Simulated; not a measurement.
# Ni2F6, PBEsol: a self-consistent calculation at fixed positions

Program: an electronic-structure code (development build), plane waves with its own PAW datasets. The cell is a known structure type with other elements put in, at an estimated volume. It was generated, and needn't be a real material.

## Input

Lengths are in Å, energies in eV and positions fractional. Keys for the starting density, mixing and convergence are left out.

```yaml
crystal:
  lattice:
    - [2.433699, 4.215289, 0.0]
    - [-2.433699, 4.215289, 0.0]
    - [0.0, -2.810192, 4.100368]
  atoms:
    - { symbol: Ni, position: [0.0, 0.0, 0.0], spin: 2, spin_axis: [0.0, -0.56532, 0.82487] }
    - { symbol: F, position: [0.1752, 0.3241, 0.249] }
    - { symbol: F, position: [0.7497, 0.1752, 0.249] }
    - { symbol: F, position: [0.3241, 0.7497, 0.249] }
    - { symbol: F, position: [0.8248, 0.6759, 0.751] }
    - { symbol: F, position: [0.2503, 0.8248, 0.751] }
    - { symbol: F, position: [0.6759, 0.2503, 0.751] }
    - { symbol: Ni, position: [0.5, 0.5, 0.5], spin: -2, spin_axis: [0.0, -0.56532, 0.82487] }
kpoints:
  mp_grid: { grid: [5, 5, 5], shift: [0.0, 0.0, 0.5] }
magnetization:
  noncollinear: true
  spin_orbit: false
scf:
  occupations: { method: fermi_dirac, width: 0.1288 }
hamiltonian:
  pseudopotentials: { kind: paw }
  xc: pbesol
basis:
  ecutwfc: 420
```

## Result

- Free energy: -16407.6037 eV per cell, -2050.9505 eV per atom (its zero depends on the PAW datasets)
- Energy extrapolated to zero smearing: -16407.5240 eV per cell
- Valence electrons: 78
- k-points at the start of the run: 23
- Spin: spinor wavefunctions
- Total spin moment of the cell: about (0.0, 0.8, -1.2) μB

Electrons near each atom are the smooth valence density's integral over a sphere (radii in Å: Ni 1.38, F 0.96). The spheres may overlap, only waves up to 11 Å⁻¹ are summed, and the values aren't ionic charges. The spin moments are the program's own, under a smooth weight round each atom that overlaps its neighbours', so an atom can show some of a neighbour's spin and they needn't add up to the total.

| Atom | Electrons | Spin moment (x, y, z), μB |
|---|---|---|
| Ni 1 | 19.94 | 0.00, 0.33, -0.49 |
| F 2 | 6.77 | 0.00, 0.07, -0.11 |
| F 3 | 6.77 | 0.00, 0.07, -0.11 |
| F 4 | 6.77 | 0.00, 0.07, -0.11 |
| F 5 | 6.77 | 0.00, 0.07, -0.11 |
| F 6 | 6.77 | 0.00, 0.07, -0.11 |
| F 7 | 6.77 | 0.00, 0.07, -0.11 |
| Ni 8 | 19.85 | 0.00, 0.36, -0.52 |

Long-wave Fourier components of the smooth valence density, as its integral over the cell times exp(-iG·r), in electrons:

| h k l | d, Å | Re | Im |
|---|---|---|---|
| 0 0 1 | 4.100 | 0.23 | 0.00 |
| 0 1 0 | 3.988 | 0.02 | 0.00 |
| 1 0 0 | 3.988 | 0.02 | 0.00 |
| 1 1 -1 | 3.988 | 0.02 | 0.00 |
| 0 1 -1 | 3.477 | 37.3 | 0.00 |
| 1 0 -1 | 3.477 | 37.3 | 0.00 |
| 1 1 0 | 3.477 | 37.3 | 0.00 |
| 0 1 1 | 2.484 | 16.5 | 0.00 |
| 1 0 1 | 2.484 | 16.5 | 0.00 |
| 1 1 -2 | 2.484 | 16.5 | 0.00 |
| 1 -1 0 | 2.434 | 12.5 | 0.00 |
| 1 2 -1 | 2.434 | 12.5 | 0.00 |
| 2 1 -1 | 2.434 | 12.5 | 0.00 |
| 0 1 -2 | 2.125 | 0.06 | 0.00 |

This state isn't known to be the ground state.
